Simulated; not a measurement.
# Se2Sn2Sm, r2SCAN: a self-consistent calculation at fixed positions

Program: an electronic-structure code (development build), plane waves with its own PAW datasets. The cell is a known structure type with other elements put in, at an estimated volume. It was generated, and needn't be a real material.

## Input

Lengths are in Å, energies in eV and positions fractional. Keys for the starting density, mixing and convergence are left out.

```yaml
crystal:
  lattice:
    - [0.0, 4.681313, 0.0]
    - [4.681313, 0.0, 0.0]
    - [2.340657, 2.340657, -5.882843]
  atoms:
    - { symbol: Se, position: [0.75, 0.25, 0.5] }
    - { symbol: Se, position: [0.25, 0.75, 0.5] }
    - { symbol: Sn, position: [0.375, 0.375, 0.25] }
    - { symbol: Sn, position: [0.625, 0.625, 0.75] }
    - { symbol: Sm, position: [0.0, 0.0, 0.0] }
kpoints:
  mp_grid: { grid: [4, 4, 3], shift: [0.5, 0.5, 0.0] }
magnetization:
  spin_polarized: false
scf:
  occupations: { method: fermi_dirac }
  lower_state_search: standard
hamiltonian:
  pseudopotentials: { kind: paw }
  xc: r2scan
basis:
  ecutwfc: 500
```

## Result

- Free energy: -31287.4903 eV per cell, -6257.4981 eV per atom (its zero depends on the PAW datasets)
- Energy extrapolated to zero smearing: -31287.4003 eV per cell
- Valence electrons: 76
- k-points at the start of the run: 16
- Spin: not polarised

Electrons near each atom are the smooth valence density's integral over a sphere (radii in Å: Se 1.40, Sn 1.40, Sm 1.40). The spheres may overlap, only waves up to 11 Å⁻¹ are summed, and the values aren't ionic charges.

| Atom | Electrons |
|---|---|
| Se 1 | 15.12 |
| Se 2 | 15.12 |
| Sn 3 | 12.27 |
| Sn 4 | 12.27 |
| Sm 5 | 13.64 |

Long-wave Fourier components of the smooth valence density, as its integral over the cell times exp(-iG·r), in electrons:

| h k l | d, Å | Re | Im |
|---|---|---|---|
| 0 0 1 | 5.883 | -15.5 | 0.00 |
| 0 1 0 | 4.350 | -3.48 | 0.00 |
| 1 0 0 | 4.350 | -3.48 | 0.00 |
| 0 1 1 | 4.350 | -3.47 | 0.00 |
| 1 0 1 | 4.350 | -3.47 | 0.00 |
| 1 1 1 | 3.310 | 3.87 | 0.00 |
| 1 -1 0 | 3.310 | 3.84 | 0.00 |
| 0 1 2 | 3.006 | 20.2 | 0.00 |
| 0 1 -1 | 3.006 | 20.2 | 0.00 |
| 1 0 2 | 3.006 | 20.2 | 0.00 |
| 1 0 -1 | 3.006 | 20.2 | 0.00 |
| 0 0 2 | 2.941 | 14.3 | 0.00 |
| 1 1 0 | 2.885 | 29.7 | 0.00 |
| 1 1 2 | 2.885 | 29.7 | 0.00 |

This state isn't known to be the ground state.
